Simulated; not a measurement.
# F6VHf, PBE: a self-consistent calculation at fixed positions

Program: an electronic-structure code (development build), plane waves with its own PAW datasets. The cell is strained, with displaced atoms. It was generated, and needn't be a real material.

## Input

Lengths are in Å, energies in eV and positions fractional. Keys for the starting density, mixing and convergence are left out.

```yaml
crystal:
  lattice:
    - [-0.086524, 4.107648, 4.106293]
    - [4.242393, -0.130264, 4.150032]
    - [4.124668, 4.033663, -0.012539]
  atoms:
    - { symbol: F, position: [0.24323, 0.213106, 0.758176] }
    - { symbol: F, position: [0.774741, 0.743609, 0.242596] }
    - { symbol: F, position: [0.77397, 0.265912, 0.189186] }
    - { symbol: F, position: [0.225966, 0.754723, 0.722686] }
    - { symbol: F, position: [0.246173, 0.782414, 0.220214] }
    - { symbol: F, position: [0.738372, 0.296652, 0.744186] }
    - { symbol: V, position: [0.479048, 0.548371, 0.474143] }
    - { symbol: Hf, position: [0.959072, 0.985806, 0.013955] }
kpoints:
  mp_grid: { grid: [4, 4, 4], shift: [0.0, 0.5, 0.5] }
magnetization:
  spin_polarized: false
scf:
  occupations: { method: fermi_dirac, width: 0.0292 }
  lower_state_search: "off"
hamiltonian:
  pseudopotentials: { kind: paw }
  xc: pbe
basis:
  ecutwfc: 420
```

## Result

- Free energy: -23490.0745 eV per cell, -2936.2593 eV per atom (its zero depends on the PAW datasets)
- Energy extrapolated to zero smearing: -23490.0364 eV per cell
- Valence electrons: 81
- k-points at the start of the run: 32
- Spin: not polarised

Electrons near each atom are the smooth valence density's integral over a sphere (radii in Å: F 0.96, V 1.40, Hf 1.40). The spheres may overlap, only waves up to 11 Å⁻¹ are summed, and the values aren't ionic charges.

| Atom | Electrons |
|---|---|
| F 1 | 6.70 |
| F 2 | 6.89 |
| F 3 | 6.73 |
| F 4 | 6.73 |
| F 5 | 6.74 |
| F 6 | 6.71 |
| V 7 | 12.08 |
| Hf 8 | 24.62 |

Long-wave Fourier components of the smooth valence density, as its integral over the cell times exp(-iG·r), in electrons:

| h k l | d, Å | Re | Im |
|---|---|---|---|
| 0 1 0 | 4.920 | 11.6 | 5.21 |
| 1 0 0 | 4.852 | 13.2 | 3.84 |
| 0 0 1 | 4.741 | 13.8 | -2.89 |
| 1 1 1 | 4.720 | 12.3 | 5.21 |
| 0 1 1 | 4.223 | 42.7 | -4.07 |
| 1 1 0 | 4.134 | 41.0 | 0.86 |
| 1 0 1 | 4.132 | 41.4 | 6.93 |
| 1 -1 0 | 3.028 | 14.1 | 0.43 |
| 1 2 1 | 2.965 | 13.1 | -4.16 |
| 1 0 -1 | 2.944 | 14.3 | 8.35 |
| 0 1 -1 | 2.942 | 13.4 | -1.95 |
| 2 1 1 | 2.903 | 11.8 | 11.8 |
| 1 1 2 | 2.884 | 15.2 | -0.42 |
| 0 2 1 | 2.580 | 8.34 | 5.63 |

This state isn't known to be the ground state.
